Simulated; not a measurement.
# Co2O6Ba2, PBEsol +U: a self-consistent calculation at fixed positions

Program: an electronic-structure code (development build), plane waves with its own PAW datasets. The cell is a known structure type with other elements put in, at an estimated volume. It was generated, and needn't be a real material.

## Input

Lengths are in Å, energies in eV and positions fractional. Keys for the starting density, mixing and convergence are left out.

```yaml
crystal:
  lattice:
    - [0.0, 3.9118717, 3.9118717]
    - [3.9118717, 0.0, 3.9118717]
    - [3.9118717, 3.9118717, 0.0]
  atoms:
    - { symbol: Co, position: [0.0, 0.0, 0.0], spin: 5.0 }
    - { symbol: Co, position: [0.5, 0.5, 0.5], spin: 5.0 }
    - { symbol: O, position: [0.75, 0.25, 0.25] }
    - { symbol: O, position: [0.25, 0.75, 0.75] }
    - { symbol: O, position: [0.25, 0.75, 0.25] }
    - { symbol: O, position: [0.75, 0.25, 0.75] }
    - { symbol: O, position: [0.25, 0.25, 0.75] }
    - { symbol: O, position: [0.75, 0.75, 0.25] }
    - { symbol: Ba, position: [0.25, 0.25, 0.25] }
    - { symbol: Ba, position: [0.75, 0.75, 0.75] }
kpoints:
  mp_grid: { grid: [4, 4, 4], shift: [0.0, 0.0, 0.0] }
magnetization:
  spin_polarized: true
scf:
  occupations: { method: gaussian, width: 0.0712 }
hamiltonian:
  pseudopotentials: { kind: paw }
  xc: pbesol
  hubbard:
    projectors: all-electron-ortho-atomic
    sites: [{ species: Co, l: d, u_eff: 4.21 }]
basis:
  ecutwfc: 420
```

## Result

- Free energy: -25272.5912 eV per cell, -2527.2591 eV per atom (its zero depends on the PAW datasets)
- Energy extrapolated to zero smearing: -25272.5824 eV per cell
- Valence electrons: 90
- k-points at the start of the run: 36 (the crystal's symmetry wasn't imposed)
- Spin: collinear
- Total spin moment of the cell: about 5.4 μB

Electrons near each atom are the smooth valence density's integral over a sphere (radii in Å: Co 1.39, O 0.95, Ba 1.40). The spheres may overlap, only waves up to 11 Å⁻¹ are summed, and the values aren't ionic charges. The spin moments are the program's own, from other spheres that don't overlap.

| Atom | Electrons | Spin moment, μB |
|---|---|---|
| Co 1 | 17.33 | 1.98 |
| Co 2 | 17.27 | 2.46 |
| O 3 | 5.60 | 0.06 |
| O 4 | 5.60 | 0.06 |
| O 5 | 5.60 | 0.10 |
| O 6 | 5.60 | 0.10 |
| O 7 | 5.60 | 0.10 |
| O 8 | 5.60 | 0.10 |
| Ba 9 | 7.46 | 0.02 |
| Ba 10 | 7.46 | 0.02 |

Long-wave Fourier components of the smooth valence density, as the integral over the cell of the density times exp(-iG·r), in electrons:

| h k l | d, Å | Re | Im |
|---|---|---|---|
| 0 0 1 | 4.517 | 0.02 | 0.00 |
| 0 1 0 | 4.517 | 0.02 | 0.00 |
| 1 0 0 | 4.517 | 0.05 | 0.00 |
| 1 1 1 | 4.517 | 0.05 | 0.00 |
| 0 1 1 | 3.912 | 27.3 | 0.00 |
| 1 0 1 | 3.912 | 27.3 | 0.00 |
| 1 1 0 | 3.912 | 27.3 | 0.00 |
| 0 1 -1 | 2.766 | 21.0 | 0.00 |
| 1 0 -1 | 2.766 | 21.0 | 0.00 |
| 1 1 2 | 2.766 | 21.0 | 0.00 |
| 1 2 1 | 2.766 | 21.0 | 0.00 |
| 1 -1 0 | 2.766 | 21.0 | 0.00 |
| 2 1 1 | 2.766 | 21.0 | 0.00 |
| 0 1 2 | 2.359 | 0.07 | 0.00 |

This state isn't known to be the ground state.
